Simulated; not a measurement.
# P2Co2Nb8, PBE: a self-consistent calculation at fixed positions

Program: an electronic-structure code (development build), plane waves with its own PAW datasets. The cell matches entry 1533943 of the Crystallography Open Database, at 1.006 times its volume per atom.

## Input

Lengths are in Å, energies in eV and positions fractional. Keys for the starting density, mixing and convergence are left out.

```yaml
crystal:
  lattice:
    - [6.130156, 0.0, 0.0]
    - [0.0, 6.130156, 0.0]
    - [0.0, 0.0, 5.005927]
  atoms:
    - { symbol: P, position: [0.5, 0.5, 0.25] }
    - { symbol: P, position: [0.5, 0.5, 0.75] }
    - { symbol: Co, position: [0.0, 0.0, 0.25] }
    - { symbol: Co, position: [0.0, 0.0, 0.75] }
    - { symbol: Nb, position: [0.162, 0.662, 0.0] }
    - { symbol: Nb, position: [0.338, 0.162, 0.0] }
    - { symbol: Nb, position: [0.838, 0.338, 0.0] }
    - { symbol: Nb, position: [0.662, 0.838, 0.0] }
    - { symbol: Nb, position: [0.162, 0.338, 0.5] }
    - { symbol: Nb, position: [0.338, 0.838, 0.5] }
    - { symbol: Nb, position: [0.838, 0.662, 0.5] }
    - { symbol: Nb, position: [0.662, 0.162, 0.5] }
kpoints:
  mp_grid: { grid: [3, 3, 4], shift: [0.5, 0.5, 0.0] }
magnetization:
  spin_polarized: false
scf:
  occupations: { method: fermi_dirac }
  lower_state_search: "off"
hamiltonian:
  pseudopotentials: { kind: paw }
  xc: pbe
basis:
  ecutwfc: 420
```

## Result

- Free energy: -48187.6671 eV per cell, -4015.6389 eV per atom (its zero depends on the PAW datasets)
- Energy extrapolated to zero smearing: -48187.4898 eV per cell
- Valence electrons: 148
- k-points at the start of the run: 9
- Spin: not polarised

Electrons near each atom are the smooth valence density's integral over a sphere (radii in Å: P 1.39, Co 1.39, Nb 1.40). The spheres may overlap, only waves up to 11 Å⁻¹ are summed, and the values aren't ionic charges.

| Atom | Electrons |
|---|---|
| P 1 | 5.21 |
| P 2 | 5.21 |
| Co 3 | 17.26 |
| Co 4 | 17.26 |
| Nb 5 | 11.45 |
| Nb 6 | 11.45 |
| Nb 7 | 11.45 |
| Nb 8 | 11.45 |
| Nb 9 | 11.45 |
| Nb 10 | 11.45 |
| Nb 11 | 11.45 |
| Nb 12 | 11.45 |

Long-wave Fourier components of the smooth valence density, as its integral over the cell times exp(-iG·r), in electrons:

| h k l | d, Å | Re | Im |
|---|---|---|---|
| 0 1 0 | 6.130 | 23.7 | 0.00 |
| 1 0 0 | 6.130 | 23.7 | 0.00 |
| 1 1 0 | 4.335 | 14.7 | 0.00 |
| 1 -1 0 | 4.335 | 14.7 | 0.00 |
| 0 2 0 | 3.065 | 4.20 | 0.00 |
| 2 0 0 | 3.065 | 4.20 | 0.00 |
| 1 2 0 | 2.741 | 21.2 | 0.00 |
| 1 -2 0 | 2.741 | 21.2 | 0.00 |
| 2 1 0 | 2.741 | 21.2 | 0.00 |
| 2 -1 0 | 2.741 | 21.2 | 0.00 |
| 0 0 2 | 2.503 | 17.9 | 0.00 |
| 1 2 1 | 2.405 | -30.7 | 0.00 |
| 1 2 -1 | 2.405 | -30.7 | 0.00 |
| 1 -2 1 | 2.405 | 30.7 | 0.00 |

This state isn't known to be the ground state.
